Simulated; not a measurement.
# Co2NdB2, r2SCAN +U: a self-consistent calculation at fixed positions

Program: an electronic-structure code (development build), plane waves with its own PAW datasets. The cell matches entry 1510999 of the Crystallography Open Database, at 1.032 times its volume per atom.

## Input

Lengths are in Å, energies in eV and positions fractional. Keys for the starting density, mixing and convergence are left out.

```yaml
crystal:
  lattice:
    - [-1.81522878, 1.81522878, 4.97166502]
    - [1.81522878, -1.81522878, 4.97166502]
    - [1.81522878, 1.81522878, -4.97166502]
  atoms:
    - { symbol: Co, position: [0.75, 0.25, 0.5], spin: 3.0 }
    - { symbol: Co, position: [0.25, 0.75, 0.5], spin: -3.0 }
    - { symbol: Nd, position: [0.0, 0.0, 0.0], spin: 3.0 }
    - { symbol: B, position: [0.375, 0.375, 0.0] }
    - { symbol: B, position: [0.625, 0.625, 0.0] }
kpoints:
  mp_grid: { grid: [5, 5, 7], shift: [0.0, 0.0, 0.0] }
magnetization:
  spin_polarized: true
scf:
  occupations: { method: methfessel_paxton, width: 0.048 }
hamiltonian:
  pseudopotentials: { kind: paw }
  xc: r2scan
  hubbard:
    projectors: atomic
    sites:
      - { species: Co, l: d, u_eff: 4.95 }
      - { species: Nd, l: f, u_eff: 5.95 }
basis:
  ecutwfc: 500
```

## Result

- Free energy: -17917.0294 eV per cell, -3583.4059 eV per atom (its zero depends on the PAW datasets)
- Energy extrapolated to zero smearing: -17917.0294 eV per cell
- Valence electrons: 54
- k-points at the start of the run: 88 (the crystal's symmetry wasn't imposed)
- Spin: collinear
- Total spin moment of the cell: about 3.3 μB

Electrons near each atom are the smooth valence density's integral over a sphere (radii in Å: Co 1.39, Nd 1.40, B 1.15). The spheres may overlap, only waves up to 11 Å⁻¹ are summed, and the values aren't ionic charges. The spin moments are the program's own, from other spheres that don't overlap.

| Atom | Electrons | Spin moment, μB |
|---|---|---|
| Co 1 | 16.92 | 1.82 |
| Co 2 | 16.92 | -1.80 |
| Nd 3 | 11.65 | 3.05 |
| B 4 | 2.72 | 0.00 |
| B 5 | 2.72 | 0.01 |

Long-wave Fourier components of the smooth valence density, as its integral over the cell times exp(-iG·r), in electrons:

| h k l | d, Å | Re | Im |
|---|---|---|---|
| 1 1 -1 | 4.972 | -19.9 | 0.00 |
| 1 0 -1 | 3.410 | 5.21 | 0.00 |
| 0 1 0 | 3.410 | 5.22 | 0.01 |
| 0 1 -1 | 3.410 | 5.21 | 0.00 |
| 1 0 0 | 3.410 | 5.22 | 0.00 |
| 1 -1 0 | 2.567 | -15.8 | 0.00 |
| 0 0 1 | 2.567 | -15.8 | 0.00 |
| 2 2 -2 | 2.486 | 25.4 | 0.00 |
| 1 2 -2 | 2.448 | 6.04 | -0.01 |
| 1 2 -1 | 2.448 | 6.04 | 0.01 |
| 2 1 -2 | 2.448 | 6.04 | 0.01 |
| 2 1 -1 | 2.448 | 6.04 | -0.01 |
| 0 2 -1 | 2.281 | 25.4 | 0.00 |
| 1 1 0 | 2.281 | 25.4 | 0.00 |

This state isn't known to be the ground state. An open f shell has many self-consistent states, and a run often ends in a higher one.
